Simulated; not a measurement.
# Sc2P2O8, PBE: a self-consistent calculation at fixed positions

Program: an electronic-structure code (development build), plane waves with its own PAW datasets. The cell is a known structure type with other elements put in, at an estimated volume. It was generated, and needn't be a real material.

## Input

Lengths are in Å, energies in eV and positions fractional. Keys for the starting density, mixing and convergence are left out.

```yaml
crystal:
  lattice:
    - [-3.380009, 3.380009, 2.968538]
    - [3.380009, -3.380009, 2.968538]
    - [3.380009, 3.380009, -2.968538]
  atoms:
    - { symbol: Sc, position: [0.875, 0.125, 0.75] }
    - { symbol: Sc, position: [0.125, 0.875, 0.25] }
    - { symbol: P, position: [0.625, 0.375, 0.25] }
    - { symbol: P, position: [0.375, 0.625, 0.75] }
    - { symbol: O, position: [0.6449, 0.2181, 0.4268] }
    - { symbol: O, position: [0.2181, 0.2913, 0.5732] }
    - { symbol: O, position: [0.2913, 0.2181, 0.0732] }
    - { symbol: O, position: [0.2181, 0.6449, 0.9268] }
    - { symbol: O, position: [0.3551, 0.7819, 0.5732] }
    - { symbol: O, position: [0.7819, 0.3551, 0.0732] }
    - { symbol: O, position: [0.7087, 0.7819, 0.9268] }
    - { symbol: O, position: [0.7819, 0.7087, 0.4268] }
kpoints:
  mp_grid: { grid: [4, 4, 4], shift: [0.0, 0.0, 0.0] }
magnetization:
  spin_polarized: false
scf:
  occupations: { method: fermi_dirac }
  lower_state_search: "off"
hamiltonian:
  pseudopotentials: { kind: paw }
  xc: pbe
basis:
  ecutwfc: 420
```

## Result

- Free energy: -10336.4966 eV per cell, -861.3747 eV per atom (its zero depends on the PAW datasets)
- Energy extrapolated to zero smearing: -10336.4966 eV per cell
- Valence electrons: 80
- k-points at the start of the run: 13
- Spin: not polarised

Electrons near each atom are the smooth valence density's integral over a sphere (radii in Å: Sc 1.40, P 1.39, O 0.95). The spheres may overlap, only waves up to 11 Å⁻¹ are summed, and the values aren't ionic charges.

| Atom | Electrons |
|---|---|
| Sc 1 | 9.40 |
| Sc 2 | 9.40 |
| P 3 | 10.31 |
| P 4 | 10.31 |
| O 5 | 5.93 |
| O 6 | 5.93 |
| O 7 | 5.93 |
| O 8 | 5.93 |
| O 9 | 5.93 |
| O 10 | 5.93 |
| O 11 | 5.93 |
| O 12 | 5.93 |

Long-wave Fourier components of the smooth valence density, as its integral over the cell times exp(-iG·r), in electrons:

| h k l | d, Å | Re | Im |
|---|---|---|---|
| 1 0 0 | 4.461 | 2.28 | 0.00 |
| 0 1 0 | 4.461 | 2.28 | 0.00 |
| 0 1 -1 | 4.461 | -2.28 | 0.00 |
| 1 0 -1 | 4.461 | 2.28 | 0.00 |
| 1 -1 1 | 3.380 | -24.9 | 0.00 |
| 1 -1 -1 | 3.380 | 24.9 | 0.00 |
| 1 0 1 | 2.694 | 2.96 | 0.00 |
| 0 1 1 | 2.694 | -2.96 | 0.00 |
| 0 1 -2 | 2.694 | 2.96 | 0.00 |
| 1 0 -2 | 2.694 | 2.96 | 0.00 |
| 1 -2 1 | 2.694 | 2.96 | 0.00 |
| 2 -1 0 | 2.694 | 2.96 | 0.00 |
| 2 -1 -1 | 2.694 | -2.96 | 0.00 |
| 1 -2 0 | 2.694 | 2.96 | 0.00 |

This state isn't known to be the ground state.
